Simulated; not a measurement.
# Pd5Lu2Tl, PBE: a self-consistent calculation at fixed positions

Program: an electronic-structure code (development build), plane waves with its own PAW datasets. The cell is a known structure type with other elements put in, at an estimated volume. It was generated, and needn't be a real material.

## Input

Lengths are in Å, energies in eV and positions fractional. Keys for the starting density, mixing and convergence are left out.

```yaml
crystal:
  lattice:
    - [0.0, 3.844206, 0.0]
    - [3.844206, 0.0, 0.0]
    - [1.922103, 1.922103, -9.277989]
  atoms:
    - { symbol: Pd, position: [0.0, 0.0, 0.0] }
    - { symbol: Lu, position: [0.18277, 0.18277, 0.63446] }
    - { symbol: Lu, position: [0.81723, 0.81723, 0.36554] }
    - { symbol: Pd, position: [0.58894, 0.08894, 0.82212] }
    - { symbol: Pd, position: [0.08894, 0.58894, 0.82212] }
    - { symbol: Pd, position: [0.41106, 0.91106, 0.17788] }
    - { symbol: Pd, position: [0.91106, 0.41106, 0.17788] }
    - { symbol: Tl, position: [0.5, 0.5, 0.0] }
kpoints:
  mp_grid: { grid: [5, 5, 2], shift: [0.0, 0.0, 0.0] }
magnetization:
  spin_polarized: false
scf:
  occupations: { method: fermi_dirac }
  lower_state_search: "off"
hamiltonian:
  pseudopotentials: { kind: paw }
  xc: pbe
basis:
  ecutwfc: 420
```

## Result

- Free energy: -75769.9253 eV per cell, -9471.2407 eV per atom (its zero depends on the PAW datasets)
- Energy extrapolated to zero smearing: -75769.8746 eV per cell
- Valence electrons: 153
- k-points at the start of the run: 18
- Spin: not polarised

Electrons near each atom are the smooth valence density's integral over a sphere (radii in Å: Pd 1.40, Lu 1.40, Tl 1.40). The spheres may overlap, only waves up to 11 Å⁻¹ are summed, and the values aren't ionic charges.

| Atom | Electrons |
|---|---|
| Pd 1 | 18.13 |
| Lu 2 | 23.12 |
| Lu 3 | 23.12 |
| Pd 4 | 17.90 |
| Pd 5 | 17.90 |
| Pd 6 | 17.90 |
| Pd 7 | 17.90 |
| Tl 8 | 12.18 |

Long-wave Fourier components of the smooth valence density, as its integral over the cell times exp(-iG·r), in electrons:

| h k l | d, Å | Re | Im |
|---|---|---|---|
| 0 0 1 | 9.278 | 27.6 | 0.00 |
| 0 0 2 | 4.639 | -17.3 | 0.00 |
| 0 1 0 | 3.764 | 20.9 | 0.00 |
| 0 1 1 | 3.764 | 20.9 | 0.00 |
| 1 0 0 | 3.764 | 20.9 | 0.00 |
| 1 0 1 | 3.764 | 20.9 | 0.00 |
| 0 1 2 | 3.265 | -29.4 | 0.00 |
| 0 1 -1 | 3.265 | -29.4 | 0.00 |
| 1 0 2 | 3.265 | -29.4 | 0.00 |
| 1 0 -1 | 3.265 | -29.4 | 0.00 |
| 0 0 3 | 3.093 | 1.26 | 0.00 |
| 1 1 1 | 2.718 | 6.45 | 0.00 |
| 1 -1 0 | 2.718 | 6.45 | 0.00 |
| 0 1 3 | 2.670 | 31.9 | 0.00 |

This state isn't known to be the ground state.
